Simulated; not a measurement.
# B2Y2Au2, PBE: a self-consistent calculation at fixed positions

Program: an electronic-structure code (development build), plane waves with its own PAW datasets. The cell is a known structure type with other elements put in, at an estimated volume. It was generated, and needn't be a real material.

## Input

Lengths are in Å, energies in eV and positions fractional. Keys for the starting density, mixing and convergence are left out.

```yaml
crystal:
  lattice:
    - [4.066536, 0.0, 0.0]
    - [-2.033268, 3.521727, 0.0]
    - [0.0, 0.0, 7.15627]
  atoms:
    - { symbol: B, position: [0.3333, 0.6667, 0.775] }
    - { symbol: B, position: [0.6666, 0.3333, 0.275] }
    - { symbol: "Y", position: [0.0, 0.0, 0.0] }
    - { symbol: "Y", position: [0.0, 0.0, 0.5] }
    - { symbol: Au, position: [0.3333, 0.6667, 0.234] }
    - { symbol: Au, position: [0.6666, 0.3333, 0.734] }
kpoints:
  mp_grid: { grid: [5, 5, 3], shift: [0.0, 0.0, 0.0] }
magnetization:
  spin_polarized: false
scf:
  occupations: { method: methfessel_paxton, width: 0.0336 }
  lower_state_search: "off"
hamiltonian:
  pseudopotentials: { kind: paw }
  xc: pbe
basis:
  ecutwfc: 420
```

## Result

- Free energy: -34309.3809 eV per cell, -5718.2301 eV per atom (its zero depends on the PAW datasets)
- Energy extrapolated to zero smearing: -34309.3810 eV per cell
- Valence electrons: 66
- k-points at the start of the run: 24
- Spin: not polarised

Electrons near each atom are the smooth valence density's integral over a sphere (radii in Å: B 1.15, Y 1.40, Au 1.40). The spheres may overlap, only waves up to 11 Å⁻¹ are summed, and the values aren't ionic charges.

| Atom | Electrons |
|---|---|
| B 1 | 2.55 |
| B 2 | 2.55 |
| Y 3 | 8.93 |
| Y 4 | 8.93 |
| Au 5 | 18.10 |
| Au 6 | 18.10 |

Long-wave Fourier components of the smooth valence density, as its integral over the cell times exp(-iG·r), in electrons:

| h k l | d, Å | Re | Im |
|---|---|---|---|
| 0 0 2 | 3.578 | -16.9 | -4.23 |
| 0 1 0 | 3.522 | -2.55 | 0.00 |
| 1 0 0 | 3.522 | -2.55 | 0.00 |
| 1 -1 0 | 3.522 | -2.55 | 0.00 |
| 0 1 1 | 3.160 | 18.5 | 2.58 |
| 0 1 -1 | 3.160 | -18.5 | 2.58 |
| 1 0 1 | 3.160 | -18.5 | -2.59 |
| 1 0 -1 | 3.160 | 18.5 | -2.57 |
| 1 -1 1 | 3.160 | 18.5 | 2.59 |
| 1 -1 -1 | 3.160 | -18.5 | 2.57 |
| 0 1 2 | 2.510 | 18.7 | 1.62 |
| 0 1 -2 | 2.510 | 18.7 | -1.62 |
| 1 0 2 | 2.510 | 18.7 | 1.63 |
| 1 0 -2 | 2.510 | 18.7 | -1.62 |

This state isn't known to be the ground state.
